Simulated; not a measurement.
# Pt2Sn4, r2SCANh: a self-consistent calculation at fixed positions

Program: an electronic-structure code (development build), plane waves with its own PAW datasets. The cell is a known structure type with other elements put in, at an estimated volume. It was generated, and needn't be a real material.

## Input

Lengths are in Å, energies in eV and positions fractional. Keys for the starting density, mixing and convergence are left out.

```yaml
crystal:
  lattice:
    - [0.0, 5.220877, 0.0]
    - [0.0, -2.610438, 4.817195]
    - [4.539079, 2.610438, 0.0]
  atoms:
    - { symbol: Pt, position: [0.0, 0.0, 0.0] }
    - { symbol: Pt, position: [0.25, 0.5, 0.5] }
    - { symbol: Sn, position: [0.67, 0.0, 0.66] }
    - { symbol: Sn, position: [0.33, 0.0, 0.34] }
    - { symbol: Sn, position: [0.58, 0.5, 0.84] }
    - { symbol: Sn, position: [0.92, 0.5, 0.16] }
kpoints:
  mp_grid: { grid: [3, 2, 2], shift: [0, 0, 0] }
magnetization:
  spin_polarized: false
scf:
  occupations: { method: fermi_dirac }
hamiltonian:
  pseudopotentials: { kind: paw }
  xc: r2scanh
basis:
  ecutwfc: 500
```

## Result

The hybrid ran on the mesh above. Its free energy and density were then corrected to a 5×4×4 mesh, by adding the change that an r2SCAN run showed between the two meshes.

- Free energy: -49223.8006 eV per cell, -8203.9668 eV per atom (its zero depends on the PAW datasets)
- Valence electrons: 92
- k-points at the start of the run: 8
- Spin: not polarised

Electrons near each atom are the smooth valence density's integral over a sphere (radii in Å: Pt 1.40, Sn 1.40). The spheres may overlap, only waves up to 11 Å⁻¹ are summed, and the values aren't ionic charges.

| Atom | Electrons |
|---|---|
| Pt 1 | 17.07 |
| Pt 2 | 17.07 |
| Sn 3 | 12.37 |
| Sn 4 | 12.37 |
| Sn 5 | 12.37 |
| Sn 6 | 12.37 |

Long-wave Fourier components of the smooth valence density, as its integral over the cell times exp(-iG·r), in electrons:

| h k l | d, Å | Re | Im |
|---|---|---|---|
| 1 0 1 | 4.096 | 3.90 | 3.90 |
| 1 -1 0 | 4.096 | 3.90 | 3.90 |
| 1 -1 1 | 4.096 | 3.90 | -3.90 |
| 1 0 0 | 4.096 | 3.90 | -3.90 |
| 0 1 1 | 3.304 | 4.93 | 0.00 |
| 0 1 -1 | 3.304 | 4.92 | 0.00 |
| 1 1 0 | 2.619 | 2.58 | 2.58 |
| 1 1 1 | 2.619 | 2.58 | -2.58 |
| 1 -2 0 | 2.619 | 2.58 | -2.58 |
| 1 -2 1 | 2.619 | 2.58 | 2.58 |
| 1 -1 -1 | 2.526 | 22.9 | -22.9 |
| 1 0 2 | 2.526 | 22.9 | -22.9 |
| 1 0 -1 | 2.526 | 22.9 | 22.9 |
| 1 -1 2 | 2.526 | 22.9 | 22.9 |

This state isn't known to be the ground state.
